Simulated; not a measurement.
# Pt8Pu2, PBE: a self-consistent calculation at fixed positions

Program: an electronic-structure code (development build), plane waves with its own PAW datasets. The cell matches entry 1540220 of the Crystallography Open Database, at 1.028 times its volume per atom.

## Input

Lengths are in Å, energies in eV and positions fractional. Keys for the starting density, mixing and convergence are left out.

```yaml
crystal:
  lattice:
    - [2.65364772, 4.42055922, -4.60577959]
    - [2.65364772, -4.42055922, 0.0]
    - [2.65364772, 4.42055922, 4.60577959]
  atoms:
    - { symbol: Pt, position: [0.0, 0.0, 0.5], spin: 0.0 }
    - { symbol: Pt, position: [0.5, 0.0, 0.0], spin: 0.0 }
    - { symbol: Pt, position: [0.25, 0.5, 0.75], spin: 0.0 }
    - { symbol: Pt, position: [0.75, 0.5, 0.25], spin: 0.0 }
    - { symbol: Pu, position: [0.0, 0.0, 0.0], spin: 5.0 }
    - { symbol: Pu, position: [0.5, 0.0, 0.5], spin: 5.0 }
    - { symbol: Pt, position: [0.1665, 0.667, 0.1665], spin: 0.0 }
    - { symbol: Pt, position: [0.6665, 0.667, 0.6665], spin: 0.0 }
    - { symbol: Pt, position: [0.3335, 0.333, 0.3335], spin: 0.0 }
    - { symbol: Pt, position: [0.8335, 0.333, 0.8335], spin: 0.0 }
kpoints:
  mp_grid: { grid: [3, 4, 3], shift: [0.0, 0.5, 0.0] }
magnetization:
  spin_polarized: true
scf:
  occupations: { method: fermi_dirac }
hamiltonian:
  pseudopotentials: { kind: paw }
  xc: pbe
basis:
  ecutwfc: 420
```

## Result

- Free energy: -130331.4368 eV per cell, -13033.1437 eV per atom (its zero depends on the PAW datasets)
- Energy extrapolated to zero smearing: -130331.1251 eV per cell
- Valence electrons: 176
- k-points at the start of the run: 12
- Spin: collinear
- Total spin moment of the cell: about 9.2 μB

Electrons near each atom are the smooth valence density's integral over a sphere (radii in Å: Pt 1.40, Pu 1.40). The spheres may overlap, only waves up to 11 Å⁻¹ are summed, and the values aren't ionic charges. The spin moments are the program's own, from other spheres that don't overlap.

| Atom | Electrons | Spin moment, μB |
|---|---|---|
| Pt 1 | 16.94 | -0.09 |
| Pt 2 | 16.94 | -0.09 |
| Pt 3 | 16.94 | -0.09 |
| Pt 4 | 16.94 | -0.09 |
| Pu 5 | 13.18 | 4.72 |
| Pu 6 | 13.18 | 4.72 |
| Pt 7 | 16.96 | -0.15 |
| Pt 8 | 16.96 | -0.15 |
| Pt 9 | 16.96 | -0.15 |
| Pt 10 | 16.96 | -0.15 |

Long-wave Fourier components of the smooth valence density, as the integral over the cell of the density times exp(-iG·r), in electrons:

| h k l | d, Å | Re | Im |
|---|---|---|---|
| 1 0 -1 | 4.606 | 22.2 | 0.00 |
| 0 1 0 | 4.550 | -6.57 | 0.00 |
| 1 0 1 | 4.550 | -6.57 | 0.00 |
| 1 -1 1 | 4.421 | -63.1 | 0.00 |
| 0 0 2 | 3.237 | -6.60 | 0.00 |
| 1 1 -1 | 3.237 | -6.60 | 0.00 |
| 1 -1 -1 | 3.237 | -6.60 | 0.00 |
| 2 0 0 | 3.237 | -6.60 | 0.00 |
| 0 1 -2 | 3.189 | 38.5 | 0.00 |
| 2 -1 0 | 3.189 | 38.5 | 0.00 |
| 1 1 1 | 2.654 | 12.3 | 0.00 |
| 2 -1 2 | 2.576 | 48.3 | 0.00 |
| 1 -2 1 | 2.576 | 48.2 | 0.00 |
| 2 0 -2 | 2.303 | 74.1 | 0.00 |

This state isn't known to be the ground state. An open f shell has many self-consistent states, and a run often ends in a higher one.
